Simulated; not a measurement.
# S4Cl4Nb2, PBE: a self-consistent calculation at fixed positions

Program: an electronic-structure code (development build), plane waves with its own PAW datasets. The cell is disordered. It was generated, and needn't be a real material.

## Input

Lengths are in Å, energies in eV and positions fractional. Keys for the starting density, mixing and convergence are left out.

```yaml
crystal:
  lattice:
    - [6.361059, -1.521665, -1.271893]
    - [-0.656548, 6.929502, 0.006064]
    - [-0.882564, -0.883094, 5.992454]
  atoms:
    - { symbol: S, position: [0.592475, 0.623014, 0.197274] }
    - { symbol: S, position: [0.958865, 0.847656, 0.600304] }
    - { symbol: Cl, position: [0.275257, 0.654028, 0.815312] }
    - { symbol: Cl, position: [0.615466, 0.540311, 0.758121] }
    - { symbol: Cl, position: [0.982741, 0.613524, 0.146963] }
    - { symbol: Cl, position: [0.194585, 0.23875, 0.559806] }
    - { symbol: Nb, position: [0.129442, 0.232674, 0.038339] }
    - { symbol: Nb, position: [0.460465, 0.948166, 0.483027] }
    - { symbol: S, position: [0.632494, 0.023071, 0.0436] }
    - { symbol: S, position: [0.850845, 0.37947, 0.538431] }
kpoints:
  mp_grid: { grid: [3, 3, 3], shift: [0.0, 0.0, 0.0] }
magnetization:
  spin_polarized: false
scf:
  occupations: { method: fermi_dirac }
  lower_state_search: "off"
hamiltonian:
  pseudopotentials: { kind: paw }
  xc: pbe
basis:
  ecutwfc: 420
```

## Result

- Free energy: -17020.3799 eV per cell, -1702.0380 eV per atom (its zero depends on the PAW datasets)
- Energy extrapolated to zero smearing: -17020.1281 eV per cell
- Valence electrons: 78
- k-points at the start of the run: 14
- Spin: not polarised

Electrons near each atom are the smooth valence density's integral over a sphere (radii in Å: S 1.32, Cl 1.28, Nb 1.40). The spheres may overlap, only waves up to 11 Å⁻¹ are summed, and the values aren't ionic charges.

| Atom | Electrons |
|---|---|
| S 1 | 4.88 |
| S 2 | 4.88 |
| Cl 3 | 6.07 |
| Cl 4 | 6.05 |
| Cl 5 | 6.07 |
| Cl 6 | 6.08 |
| Nb 7 | 10.64 |
| Nb 8 | 10.62 |
| S 9 | 4.92 |
| S 10 | 4.84 |

Long-wave Fourier components of the smooth valence density, as the integral over the cell of the density times exp(-iG·r), in electrons:

| h k l | d, Å | Re | Im |
|---|---|---|---|
| 0 1 0 | 6.400 | -1.32 | 0.56 |
| 1 0 0 | 5.910 | -0.20 | -5.48 |
| 0 0 1 | 5.677 | -1.76 | 3.11 |
| 1 -1 0 | 5.485 | 0.35 | 5.64 |
| 1 0 -1 | 5.092 | 3.54 | -0.10 |
| 0 1 -1 | 4.881 | -6.86 | 0.31 |
| 1 -1 -1 | 4.202 | 7.35 | 4.69 |
| 0 1 1 | 3.810 | -8.21 | -5.49 |
| 1 1 -1 | 3.798 | 2.69 | -5.72 |
| 1 -1 1 | 3.729 | 7.03 | 9.46 |
| 1 1 0 | 3.705 | -12.6 | -11.9 |
| 1 0 1 | 3.519 | 8.56 | -2.97 |
| 1 -2 0 | 3.397 | -13.4 | 13.4 |
| 0 2 0 | 3.200 | -0.53 | -4.99 |

This state isn't known to be the ground state.
